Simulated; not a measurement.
# Tm2Hg2, PBE +U: a self-consistent calculation at fixed positions

Program: an electronic-structure code (development build), plane waves with its own PAW datasets. The cell matches entry 1523867 of the Crystallography Open Database, at 0.994 times its volume per atom.

## Input

Lengths are in Å, energies in eV and positions fractional. Keys for the starting density, mixing and convergence are left out.

```yaml
crystal:
  lattice:
    - [3.62480936, 0.0, 3.62480936]
    - [0.0, 3.62480936, 0.0]
    - [3.62480936, 0.0, -3.62480936]
  atoms:
    - { symbol: Tm, position: [0.0, 0.5, 0.5] }
    - { symbol: Tm, position: [0.5, 0.5, 0.0] }
    - { symbol: Hg, position: [0.0, 0.0, 0.0] }
    - { symbol: Hg, position: [0.5, 0.0, 0.5] }
kpoints:
  mp_grid: { grid: [4, 5, 4], shift: [0.0, 0.0, 0.0] }
magnetization:
  spin_polarized: true
scf:
  occupations: { method: fermi_dirac }
hamiltonian:
  pseudopotentials: { kind: paw }
  xc: pbe
  hubbard:
    projectors: all-electron-ortho-atomic
    sites: [{ species: Tm, l: f, u: 7.92, j: 0.75 }]
basis:
  ecutwfc: 420
```

## Result

- Free energy: -53450.9235 eV per cell, -13362.7309 eV per atom (its zero depends on the PAW datasets)
- Energy extrapolated to zero smearing: -53450.8857 eV per cell
- Valence electrons: 86
- k-points at the start of the run: 42 (the crystal's symmetry wasn't imposed)
- Spin: collinear
- Total spin moment of the cell: about 2.1 μB

Electrons near each atom are the smooth valence density's integral over a sphere (radii in Å: Tm 1.40, Hg 1.40). The spheres may overlap, only waves up to 11 Å⁻¹ are summed, and the values aren't ionic charges. The spin moments are the program's own, from other spheres that don't overlap.

| Atom | Electrons | Spin moment, μB |
|---|---|---|
| Tm 1 | 20.96 | 1.03 |
| Tm 2 | 20.96 | 1.03 |
| Hg 3 | 18.82 | 0.00 |
| Hg 4 | 18.82 | 0.00 |

Long-wave Fourier components of the smooth valence density, as its integral over the cell times exp(-iG·r), in electrons:

| h k l | d, Å | Re | Im |
|---|---|---|---|
| 0 1 0 | 3.625 | -6.23 | 0.00 |
| 1 0 1 | 3.625 | -6.21 | 0.00 |
| 1 0 -1 | 3.625 | -6.21 | 0.00 |
| 0 0 2 | 2.563 | 50.2 | 0.00 |
| 1 1 1 | 2.563 | 50.2 | 0.00 |
| 1 1 -1 | 2.563 | 50.2 | 0.00 |
| 1 -1 1 | 2.563 | 50.2 | 0.00 |
| 1 -1 -1 | 2.563 | 50.2 | 0.00 |
| 2 0 0 | 2.563 | 50.2 | 0.00 |
| 0 1 2 | 2.093 | -8.20 | 0.00 |
| 0 1 -2 | 2.093 | -8.20 | 0.00 |
| 2 1 0 | 2.093 | -8.20 | 0.00 |
| 2 -1 0 | 2.093 | -8.20 | 0.00 |
| 0 2 0 | 1.812 | 34.2 | 0.00 |

This state isn't known to be the ground state. An open f shell has many self-consistent states, and a run often ends in a higher one.
